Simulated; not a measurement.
# I6C2H2, PBE0: a self-consistent calculation at fixed positions

Program: an electronic-structure code (development build), plane waves with its own PAW datasets. The cell matches entry 5900001 of the Crystallography Open Database, at 0.992 times its volume per atom.

## Input

Lengths are in Å, energies in eV and positions fractional. Keys for the starting density, mixing and convergence are left out.

```yaml
crystal:
  lattice:
    - [3.405634, 5.898727, 0.0]
    - [-3.405634, 5.898727, 0.0]
    - [0.0, 0.0, 7.509347]
  atoms:
    - { symbol: I, position: [0.356, 0.688, 0.0] }
    - { symbol: I, position: [0.312, 0.044, 0.5] }
    - { symbol: I, position: [0.956, 0.356, 0.0] }
    - { symbol: I, position: [0.644, 0.312, 0.5] }
    - { symbol: I, position: [0.688, 0.956, 0.0] }
    - { symbol: I, position: [0.044, 0.644, 0.5] }
    - { symbol: C, position: [0.66667, 0.66666, 0.096] }
    - { symbol: C, position: [0.33334, 0.33333, 0.596] }
    - { symbol: H, position: [0.66667, 0.66666, 0.239] }
    - { symbol: H, position: [0.33334, 0.33333, 0.739] }
kpoints:
  mp_grid: { grid: [2, 2, 1], shift: [0, 0, 0] }
magnetization:
  spin_polarized: false
scf:
  occupations: { method: fermi_dirac }
hamiltonian:
  pseudopotentials: { kind: paw }
  xc: pbe0
basis:
  ecutwfc: 420
```

## Result

The hybrid ran on the mesh above. Its free energy and density were then corrected to a 3×3×3 mesh, by adding the change that a PBE run showed between the two meshes.

- Free energy: -45630.5635 eV per cell, -4563.0563 eV per atom (its zero depends on the PAW datasets)
- Valence electrons: 112
- k-points at the start of the run: 2
- Spin: not polarised

Electrons near each atom are the smooth valence density's integral over a sphere (radii in Å: I 1.40, C 1.06, H 0.66). The spheres may overlap, only waves up to 11 Å⁻¹ are summed, and the values aren't ionic charges.

| Atom | Electrons |
|---|---|
| I 1 | 15.10 |
| I 2 | 15.10 |
| I 3 | 15.10 |
| I 4 | 15.10 |
| I 5 | 15.10 |
| I 6 | 15.10 |
| C 7 | 3.90 |
| C 8 | 3.90 |
| H 9 | 0.89 |
| H 10 | 0.89 |

Long-wave Fourier components of the smooth valence density, as its integral over the cell times exp(-iG·r), in electrons:

| h k l | d, Å | Re | Im |
|---|---|---|---|
| 0 1 0 | 5.899 | -5.26 | 0.00 |
| 1 0 0 | 5.899 | -5.26 | 0.00 |
| 1 1 0 | 5.899 | -5.26 | 0.00 |
| 0 1 1 | 4.639 | 4.24 | 15.4 |
| 0 1 -1 | 4.639 | -4.24 | 15.4 |
| 1 0 1 | 4.639 | 4.24 | 15.4 |
| 1 0 -1 | 4.639 | -4.24 | 15.4 |
| 1 1 1 | 4.639 | -4.24 | -15.4 |
| 1 1 -1 | 4.639 | 4.24 | -15.4 |
| 0 0 2 | 3.755 | 71.5 | -5.63 |
| 1 2 0 | 3.406 | -25.2 | 0.00 |
| 1 -1 0 | 3.406 | -25.2 | 0.00 |
| 2 1 0 | 3.406 | -25.2 | 0.00 |
| 0 1 2 | 3.167 | -0.97 | 2.19 |

This state isn't known to be the ground state.
